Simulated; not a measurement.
# InCr, HSE06: a self-consistent calculation at fixed positions

Program: an electronic-structure code (development build), plane waves with its own PAW datasets. The cell is a known structure type with other elements put in, at an estimated volume. It was generated, and needn't be a real material.

## Input

Lengths are in Å, energies in eV and positions fractional. Keys for the starting density, mixing and convergence are left out.

```yaml
crystal:
  lattice:
    - [0.0, 2.79499672, 2.79499672]
    - [2.79499672, 0.0, 2.79499672]
    - [2.79499672, 2.79499672, 0.0]
  atoms:
    - { symbol: In, position: [0.0, 0.0, 0.0], spin: 0.0 }
    - { symbol: Cr, position: [0.25, 0.25, 0.25], spin: 3.0 }
kpoints:
  mp_grid: { grid: [6, 6, 6], shift: [0, 0, 0] }
magnetization:
  spin_polarized: true
scf:
  occupations: { method: fermi_dirac, width: 0.0159 }
hamiltonian:
  pseudopotentials: { kind: paw }
  xc: hse06
basis:
  ecutwfc: 420
```

## Result

- Free energy: -8975.1487 eV per cell, -4487.5743 eV per atom (its zero depends on the PAW datasets)
- Energy extrapolated to zero smearing: -8975.1480 eV per cell
- Valence electrons: 27
- k-points at the start of the run: 16
- Spin: collinear
- Total spin moment of the cell: about 4.3 μB

Electrons near each atom are the smooth valence density's integral over a sphere (radii in Å: In 1.40, Cr 1.40). The spheres may overlap, only waves up to 11 Å⁻¹ are summed, and the values aren't ionic charges. The spin moments are the program's own, from other spheres that don't overlap.

| Atom | Electrons | Spin moment, μB |
|---|---|---|
| In 1 | 11.85 | 0.04 |
| Cr 2 | 13.49 | 3.67 |

Long-wave Fourier components of the smooth valence density, as its integral over the cell times exp(-iG·r), in electrons:

| h k l | d, Å | Re | Im |
|---|---|---|---|
| 0 0 1 | 3.227 | 8.00 | -9.83 |
| 0 1 0 | 3.227 | 8.00 | -9.83 |
| 1 0 0 | 3.227 | 8.00 | -9.83 |
| 1 1 1 | 3.227 | 8.00 | 9.83 |
| 0 1 1 | 2.795 | -1.95 | 0.00 |
| 1 0 1 | 2.795 | -1.95 | 0.00 |
| 1 1 0 | 2.795 | -1.95 | 0.00 |
| 0 1 -1 | 1.976 | 11.3 | 0.00 |
| 1 0 -1 | 1.976 | 11.3 | 0.00 |
| 1 1 2 | 1.976 | 11.3 | 0.00 |
| 1 2 1 | 1.976 | 11.3 | 0.00 |
| 1 -1 0 | 1.976 | 11.3 | 0.00 |
| 2 1 1 | 1.976 | 11.3 | 0.00 |
| 0 1 2 | 1.685 | 3.53 | 5.46 |

This state isn't known to be the ground state.
